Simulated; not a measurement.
# TeTiO3, r2SCAN0: a self-consistent calculation at fixed positions

Program: an electronic-structure code (development build), plane waves with its own PAW datasets. The cell is a known structure type with other elements put in, at an estimated volume. It was generated, and needn't be a real material.

## Input

Lengths are in Å, energies in eV and positions fractional. Keys for the starting density, mixing and convergence are left out.

```yaml
crystal:
  lattice:
    - [4.01544775, 0.0, 0.0]
    - [0.0, 4.01544775, 0.0]
    - [0.0, 0.0, 4.15263428]
  atoms:
    - { symbol: Te, position: [0.0, 0.0, 0.0], spin: 0.0 }
    - { symbol: Ti, position: [0.5, 0.5, 0.5284], spin: 1.0 }
    - { symbol: O, position: [0.5, 0.5, 0.084], spin: 0.0 }
    - { symbol: O, position: [0.5, 0.0, 0.582], spin: 0.0 }
    - { symbol: O, position: [0.0, 0.5, 0.582], spin: 0.0 }
kpoints:
  mp_grid: { grid: [5, 5, 4], shift: [0, 0, 0] }
magnetization:
  spin_polarized: true
scf:
  occupations: { method: gaussian, width: 0.0113 }
hamiltonian:
  pseudopotentials: { kind: paw }
  xc: r2scan0
basis:
  ecutwfc: 500
```

## Result

- Free energy: -11201.5217 eV per cell, -2240.3043 eV per atom (its zero depends on the PAW datasets)
- Energy extrapolated to zero smearing: -11201.5216 eV per cell
- Valence electrons: 46
- k-points at the start of the run: 18
- Spin: collinear
- Total spin moment of the cell: about -2.0 μB

Electrons near each atom are the smooth valence density's integral over a sphere (radii in Å: Te 1.40, Ti 1.40, O 0.95). The spheres may overlap, only waves up to 11 Å⁻¹ are summed, and the values aren't ionic charges. The spin moments are the program's own, from other spheres that don't overlap.

| Atom | Electrons | Spin moment, μB |
|---|---|---|
| Te 1 | 13.61 | -0.86 |
| Ti 2 | 11.46 | -0.05 |
| O 3 | 5.68 | -0.07 |
| O 4 | 5.68 | -0.13 |
| O 5 | 5.68 | -0.13 |

Long-wave Fourier components of the smooth valence density, as its integral over the cell times exp(-iG·r), in electrons:

| h k l | d, Å | Re | Im |
|---|---|---|---|
| 0 0 1 | 4.153 | -1.60 | 4.00 |
| 0 1 0 | 4.015 | -2.35 | 0.00 |
| 1 0 0 | 4.015 | -2.34 | 0.00 |
| 0 1 1 | 2.887 | 11.8 | 1.05 |
| 0 1 -1 | 2.887 | 11.9 | -1.02 |
| 1 0 1 | 2.887 | 12.0 | 1.01 |
| 1 0 -1 | 2.887 | 11.8 | -1.05 |
| 1 1 0 | 2.839 | 11.1 | 0.00 |
| 1 -1 0 | 2.839 | 11.3 | 0.01 |
| 1 1 1 | 2.344 | 11.2 | -4.50 |
| 1 1 -1 | 2.344 | 11.2 | 4.50 |
| 1 -1 1 | 2.344 | 11.5 | -4.54 |
| 1 -1 -1 | 2.344 | 11.2 | 4.50 |
| 0 0 2 | 2.076 | 15.7 | -9.99 |

This state isn't known to be the ground state. A hybrid can settle in a wrong state on a partly filled d or f shell, so these values are doubtful.
